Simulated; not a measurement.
# F12Cr2Hg2, PBE: a self-consistent calculation at fixed positions

Program: an electronic-structure code (development build), plane waves with its own PAW datasets. The cell matches entry 1525284 of the Crystallography Open Database, at 1.022 times its volume per atom.

## Input

Lengths are in Å, energies in eV and positions fractional. Keys for the starting density, mixing and convergence are left out.

```yaml
crystal:
  lattice:
    - [2.58237055, 1.49093627, 4.78906863]
    - [-2.58237055, 1.49093627, 4.78906863]
    - [0.0, -5.96372494, 9.57813726]
  atoms:
    - { symbol: F, position: [0.2385, 0.6185, 0.46425] }
    - { symbol: F, position: [0.2385, 0.6185, 0.96425] }
    - { symbol: F, position: [0.9285, 0.2385, 0.30925] }
    - { symbol: F, position: [0.9285, 0.2385, 0.80925] }
    - { symbol: F, position: [0.6185, 0.9285, 0.11925] }
    - { symbol: F, position: [0.6185, 0.9285, 0.61925] }
    - { symbol: F, position: [0.7615, 0.3815, 0.03575] }
    - { symbol: F, position: [0.7615, 0.3815, 0.53575] }
    - { symbol: F, position: [0.0715, 0.7615, 0.19075] }
    - { symbol: F, position: [0.0715, 0.7615, 0.69075] }
    - { symbol: F, position: [0.3815, 0.0715, 0.38075] }
    - { symbol: F, position: [0.3815, 0.0715, 0.88075] }
    - { symbol: Cr, position: [0.0, 0.0, 0.0] }
    - { symbol: Cr, position: [0.0, 0.0, 0.5] }
    - { symbol: Hg, position: [0.5, 0.5, 0.25] }
    - { symbol: Hg, position: [0.5, 0.5, 0.75] }
kpoints:
  mp_grid: { grid: [4, 4, 2], shift: [0.5, 0.5, 0.5] }
magnetization:
  spin_polarized: true
scf:
  occupations: { method: fermi_dirac }
hamiltonian:
  pseudopotentials: { kind: paw }
  xc: pbe
basis:
  ecutwfc: 420
```

## Result

- Free energy: -44081.8890 eV per cell, -2755.1181 eV per atom (its zero depends on the PAW datasets)
- Energy extrapolated to zero smearing: -44081.7249 eV per cell
- Valence electrons: 152
- k-points at the start of the run: 16
- Spin: collinear
- Total spin moment of the cell: about 4.0 μB

Electrons near each atom are the smooth valence density's integral over a sphere (radii in Å: F 0.96, Cr 1.40, Hg 1.40). The spheres may overlap, only waves up to 11 Å⁻¹ are summed, and the values aren't ionic charges. The spin moments are the program's own, from other spheres that don't overlap.

| Atom | Electrons | Spin moment, μB |
|---|---|---|
| F 1 | 6.67 | -0.01 |
| F 2 | 6.67 | -0.01 |
| F 3 | 6.67 | -0.01 |
| F 4 | 6.67 | -0.01 |
| F 5 | 6.67 | -0.01 |
| F 6 | 6.67 | -0.01 |
| F 7 | 6.67 | -0.01 |
| F 8 | 6.67 | -0.01 |
| F 9 | 6.67 | -0.01 |
| F 10 | 6.67 | -0.01 |
| F 11 | 6.67 | -0.01 |
| F 12 | 6.67 | -0.01 |
| Cr 13 | 14.25 | 1.73 |
| Cr 14 | 14.25 | 1.73 |
| Hg 15 | 18.39 | -0.02 |
| Hg 16 | 18.39 | -0.02 |

Long-wave Fourier components of the smooth valence density, as its integral over the cell times exp(-iG·r), in electrons:

| h k l | d, Å | Re | Im |
|---|---|---|---|
| 1 1 2 | 4.789 | 7.41 | 0.00 |
| 1 0 0 | 4.271 | -3.17 | 0.00 |
| 0 1 0 | 4.271 | -3.17 | 0.00 |
| 0 0 2 | 4.271 | -3.17 | 0.00 |
| 1 1 0 | 3.797 | 53.5 | 0.00 |
| 1 0 2 | 3.797 | 53.5 | 0.00 |
| 0 1 2 | 3.797 | 53.5 | 0.00 |
| 2 1 2 | 2.801 | 39.7 | 0.00 |
| 1 2 2 | 2.801 | 39.7 | 0.00 |
| 1 1 4 | 2.801 | 39.7 | 0.00 |
| 0 1 -2 | 2.582 | 9.24 | 0.00 |
| 1 0 -2 | 2.582 | 9.24 | 0.00 |
| 1 -1 0 | 2.582 | 9.24 | 0.00 |
| 2 2 2 | 2.418 | -7.94 | 0.00 |

This state isn't known to be the ground state.
